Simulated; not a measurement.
# EuPtGe3, PBE with spin-orbit coupling: a self-consistent calculation at fixed positions

Program: an electronic-structure code (development build), plane waves with its own PAW datasets. The cell matches entry 8102937 of the Crystallography Open Database, at 1.009 times its volume per atom.

## Input

Lengths are in Å, energies in eV and positions fractional. Keys for the starting density, mixing and convergence are left out.

```yaml
crystal:
  lattice:
    - [-2.23827872, 2.23827872, 5.04619444]
    - [2.23827872, -2.23827872, 5.04619444]
    - [2.23827872, 2.23827872, -5.04619444]
  atoms:
    - { symbol: Eu, position: [0.0, 0.0, 0.0], spin: 7, spin_axis: [0.37575, 0.37575, -0.84713] }
    - { symbol: Pt, position: [0.64751, 0.64751, 0.0] }
    - { symbol: Ge, position: [0.4045, 0.4045, 0.0] }
    - { symbol: Ge, position: [0.75688, 0.25688, 0.5] }
    - { symbol: Ge, position: [0.25688, 0.75688, 0.5] }
kpoints:
  mp_grid: { grid: [5, 5, 6], shift: [0.5, 0.5, 0.0] }
magnetization:
  noncollinear: true
  spin_orbit: true
scf:
  occupations: { method: fermi_dirac, width: 0.1052 }
hamiltonian:
  pseudopotentials: { kind: paw_fr }
  xc: pbe
basis:
  ecutwfc: 420
```

## Result

- Free energy: -34221.9642 eV per cell, -6844.3928 eV per atom (its zero depends on the PAW datasets)
- Energy extrapolated to zero smearing: -34221.9049 eV per cell
- Valence electrons: 77
- k-points at the start of the run: 80
- Spin: spinor wavefunctions
- Total spin moment of the cell: about (-0.5, -0.5, -6.7) μB

Electrons near each atom are the smooth valence density's integral over a sphere (radii in Å: Eu 1.40, Pt 1.40, Ge 1.40). The spheres may overlap, only waves up to 11 Å⁻¹ are summed, and the values aren't ionic charges. The spin moments are the program's own, under a smooth weight round each atom that overlaps its neighbours', so an atom can show some of a neighbour's spin and they needn't add up to the total.

| Atom | Electrons | Spin moment (x, y, z), μB |
|---|---|---|
| Eu 1 | 14.70 | -0.47, -0.47, -6.26 |
| Pt 2 | 17.19 | 0.00, 0.00, 0.02 |
| Ge 3 | 13.12 | 0.00, 0.00, 0.01 |
| Ge 4 | 13.11 | 0.00, 0.00, 0.01 |
| Ge 5 | 13.11 | 0.00, 0.00, 0.01 |

Long-wave Fourier components of the smooth valence density, as its integral over the cell times exp(-iG·r), in electrons:

| h k l | d, Å | Re | Im |
|---|---|---|---|
| 1 1 -1 | 5.046 | -10.3 | -1.04 |
| 0 1 0 | 4.092 | -5.34 | 4.55 |
| 0 1 -1 | 4.092 | -5.34 | 4.55 |
| 1 0 0 | 4.092 | -5.34 | 4.55 |
| 1 0 -1 | 4.092 | -5.34 | 4.55 |
| 0 0 1 | 3.165 | 11.5 | 0.00 |
| 1 -1 0 | 3.165 | 11.5 | 0.00 |
| 1 2 -2 | 2.689 | 19.9 | -5.41 |
| 1 2 -1 | 2.689 | 19.9 | -5.41 |
| 2 1 -2 | 2.689 | 19.9 | -5.41 |
| 2 1 -1 | 2.689 | 19.9 | -5.41 |
| 0 2 -1 | 2.682 | 27.2 | -2.40 |
| 1 1 0 | 2.682 | 27.2 | -2.40 |
| 1 1 -2 | 2.682 | 27.2 | -2.40 |

This state isn't known to be the ground state.
